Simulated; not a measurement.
# NSbCa3, r2SCAN: a self-consistent calculation at fixed positions

Program: an electronic-structure code (development build), plane waves with its own PAW datasets. The cell is a known structure type with other elements put in, then strained and with its atoms displaced. It was generated, and needn't be a real material.

## Input

Lengths are in Å, energies in eV and positions fractional. Keys for the starting density, mixing and convergence are left out.

```yaml
crystal:
  lattice:
    - [4.845422, 0.066019, 0.013268]
    - [0.066019, 4.843841, -0.029787]
    - [0.013268, -0.029787, 4.978889]
  atoms:
    - { symbol: "N", position: [0.549704, 0.470626, 0.512701] }
    - { symbol: Sb, position: [0.021699, 0.991641, 0.037405] }
    - { symbol: Ca, position: [0.981239, 0.504147, 0.502461] }
    - { symbol: Ca, position: [0.498106, 0.003779, 0.509772] }
    - { symbol: Ca, position: [0.501012, 0.480574, 0.018357] }
kpoints:
  mp_grid: { grid: [4, 4, 4], shift: [0.0, 0.0, 0.0] }
magnetization:
  spin_polarized: false
scf:
  occupations: { method: fermi_dirac, width: 0.1178 }
  lower_state_search: "off"
hamiltonian:
  pseudopotentials: { kind: paw }
  xc: r2scan
basis:
  ecutwfc: 500
```

## Result

- Free energy: -12355.0449 eV per cell, -2471.0090 eV per atom (its zero depends on the PAW datasets)
- Energy extrapolated to zero smearing: -12355.0443 eV per cell
- Valence electrons: 50
- k-points at the start of the run: 36
- Spin: not polarised

Electrons near each atom are the smooth valence density's integral over a sphere (radii in Å: N 1.02, Sb 1.40, Ca 1.40). The spheres may overlap, only waves up to 11 Å⁻¹ are summed, and the values aren't ionic charges.

| Atom | Electrons |
|---|---|
| N 1 | 4.83 |
| Sb 2 | 13.22 |
| Ca 3 | 8.66 |
| Ca 4 | 8.54 |
| Ca 5 | 8.47 |

Long-wave Fourier components of the smooth valence density, as the integral over the cell of the density times exp(-iG·r), in electrons:

| h k l | d, Å | Re | Im |
|---|---|---|---|
| 0 0 1 | 4.979 | -0.52 | -2.79 |
| 1 0 0 | 4.844 | -0.07 | 0.63 |
| 0 1 0 | 4.842 | -0.05 | -1.13 |
| 0 1 -1 | 3.493 | 7.53 | 2.15 |
| 1 0 1 | 3.482 | 6.92 | -5.41 |
| 1 1 0 | 3.472 | 7.73 | -1.14 |
| 1 0 -1 | 3.462 | 7.74 | -1.00 |
| 0 1 1 | 3.450 | 7.66 | -1.16 |
| 1 -1 0 | 3.379 | 6.98 | -5.64 |
| 1 1 -1 | 2.854 | 21.0 | 3.51 |
| 1 1 1 | 2.842 | 20.8 | -1.93 |
| 1 -1 1 | 2.812 | 20.6 | -2.35 |
| 1 -1 -1 | 2.780 | 21.0 | 3.01 |
| 0 0 2 | 2.489 | 23.5 | -5.60 |

This state isn't known to be the ground state.
